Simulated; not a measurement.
# Pa4, LDA with spin-orbit coupling: a self-consistent calculation at fixed positions

Program: an electronic-structure code (development build), plane waves with its own PAW datasets. The cell is strained, with displaced atoms. It was generated, and needn't be a real material.

## Input

Lengths are in Å, energies in eV and positions fractional. Keys for the starting density, mixing and convergence are left out.

```yaml
crystal:
  lattice:
    - [0.11707, 3.980478, 3.243123]
    - [5.873191, -1.994928, 1.840538]
    - [1.890033, 2.010452, -1.575017]
  atoms:
    - { symbol: Pa, position: [0.996894, 0.98963, 0.978519] }
    - { symbol: Pa, position: [0.996585, 0.50906, 0.520945] }
    - { symbol: Pa, position: [0.500788, 0.229238, 0.24599] }
    - { symbol: Pa, position: [0.479431, 0.744836, 0.753985] }
kpoints:
  mp_grid: { grid: [4, 3, 6], shift: [0.0, 0.0, 0.5] }
magnetization:
  noncollinear: true
  spin_orbit: true
scf:
  occupations: { method: fermi_dirac }
hamiltonian:
  pseudopotentials: { kind: paw_fr }
  xc: lda
basis:
  ecutwfc: 420
```

## Result

- Free energy: -53416.1959 eV per cell, -13354.0490 eV per atom (its zero depends on the PAW datasets)
- Energy extrapolated to zero smearing: -53416.0181 eV per cell
- Valence electrons: 52
- k-points at the start of the run: 36
- Spin: spinor wavefunctions, with every site's spin moment under 0.01 μB

Electrons near each atom are the smooth valence density's integral over a sphere (radii in Å: Pa 1.40). The spheres may overlap, only waves up to 11 Å⁻¹ are summed, and the values aren't ionic charges.

| Atom | Electrons |
|---|---|
| Pa 1 | 10.00 |
| Pa 2 | 9.96 |
| Pa 3 | 9.95 |
| Pa 4 | 10.01 |

Long-wave Fourier components of the smooth valence density, as its integral over the cell times exp(-iG·r), in electrons:

| h k l | d, Å | Re | Im |
|---|---|---|---|
| 0 1 0 | 6.314 | 1.00 | 1.35 |
| 1 0 0 | 5.025 | 0.07 | -0.75 |
| 1 -1 0 | 4.096 | -1.73 | -0.89 |
| 1 1 0 | 3.785 | 0.24 | 0.85 |
| 0 2 0 | 3.157 | 0.11 | -1.59 |
| 0 0 1 | 3.046 | 0.25 | 1.30 |
| 0 1 1 | 3.008 | -0.12 | -0.72 |
| 1 0 1 | 2.877 | 0.38 | 1.14 |
| 1 1 1 | 2.788 | 16.0 | 1.37 |
| 1 -2 0 | 2.776 | 15.8 | -0.69 |
| 1 2 0 | 2.581 | 13.3 | 1.71 |
| 0 1 -1 | 2.538 | 13.0 | 0.54 |
| 2 0 0 | 2.512 | 12.5 | 1.03 |
| 1 -1 1 | 2.475 | 0.02 | 0.23 |

This state isn't known to be the ground state.
